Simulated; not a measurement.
# Al4Tb2Ge2Ni, PBE: a self-consistent calculation at fixed positions

Program: an electronic-structure code (development build), plane waves with its own PAW datasets. The cell is strained, with displaced atoms. It was generated, and needn't be a real material.

## Input

Lengths are in Å, energies in eV and positions fractional. Keys for the starting density, mixing and convergence are left out.

```yaml
crystal:
  lattice:
    - [-0.008398, 4.066454, 0.003019]
    - [4.071989, -0.008398, 0.020184]
    - [1.984581, 2.021966, -9.57635]
  atoms:
    - { symbol: Al, position: [0.107063, 0.6023, 0.891841] }
    - { symbol: Al, position: [0.535778, 0.053904, 0.86622] }
    - { symbol: Al, position: [0.904717, 0.481633, 0.120347] }
    - { symbol: Al, position: [0.423413, 0.934618, 0.135239] }
    - { symbol: Tb, position: [0.175588, 0.225313, 0.603517] }
    - { symbol: Tb, position: [0.816861, 0.823773, 0.364431] }
    - { symbol: Ge, position: [0.311827, 0.289657, 0.352655] }
    - { symbol: Ge, position: [0.679909, 0.697032, 0.670288] }
    - { symbol: Ni, position: [0.03182, 0.012943, 0.972421] }
kpoints:
  mp_grid: { grid: [5, 5, 2], shift: [0.0, 0.0, 0.5] }
magnetization:
  spin_polarized: false
scf:
  occupations: { method: fermi_dirac }
  lower_state_search: "off"
hamiltonian:
  pseudopotentials: { kind: paw }
  xc: pbe
basis:
  ecutwfc: 420
```

## Result

- Free energy: -36459.2269 eV per cell, -4051.0252 eV per atom (its zero depends on the PAW datasets)
- Energy extrapolated to zero smearing: -36458.4476 eV per cell
- Valence electrons: 96
- k-points at the start of the run: 25
- Spin: not polarised

Electrons near each atom are the smooth valence density's integral over a sphere (radii in Å: Al 1.40, Tb 1.40, Ge 1.40, Ni 1.38). The spheres may overlap, only waves up to 11 Å⁻¹ are summed, and the values aren't ionic charges.

| Atom | Electrons |
|---|---|
| Al 1 | 2.87 |
| Al 2 | 2.59 |
| Al 3 | 2.38 |
| Al 4 | 2.21 |
| Tb 5 | 17.08 |
| Tb 6 | 17.03 |
| Ge 7 | 13.24 |
| Ge 8 | 13.09 |
| Ni 9 | 18.46 |

Long-wave Fourier components of the smooth valence density, as its integral over the cell times exp(-iG·r), in electrons:

| h k l | d, Å | Re | Im |
|---|---|---|---|
| 0 0 1 | 9.588 | -16.1 | 1.26 |
| 0 0 2 | 4.794 | 7.53 | 7.32 |
| 0 1 0 | 3.991 | 17.4 | -2.12 |
| 1 0 0 | 3.979 | 17.8 | -3.37 |
| 1 0 1 | 3.977 | 11.8 | 0.75 |
| 0 1 1 | 3.975 | 12.7 | 2.00 |
| 0 1 -1 | 3.450 | 12.2 | 4.54 |
| 1 0 -1 | 3.433 | 10.1 | -1.53 |
| 1 0 2 | 3.429 | 14.2 | -5.58 |
| 0 1 2 | 3.419 | 10.5 | 0.88 |
| 0 0 3 | 3.196 | 44.7 | 7.47 |
| 1 -1 0 | 2.883 | 52.3 | 1.70 |
| 1 1 1 | 2.871 | 52.2 | -2.04 |
| 0 1 -2 | 2.806 | 18.0 | -15.7 |

This state isn't known to be the ground state.
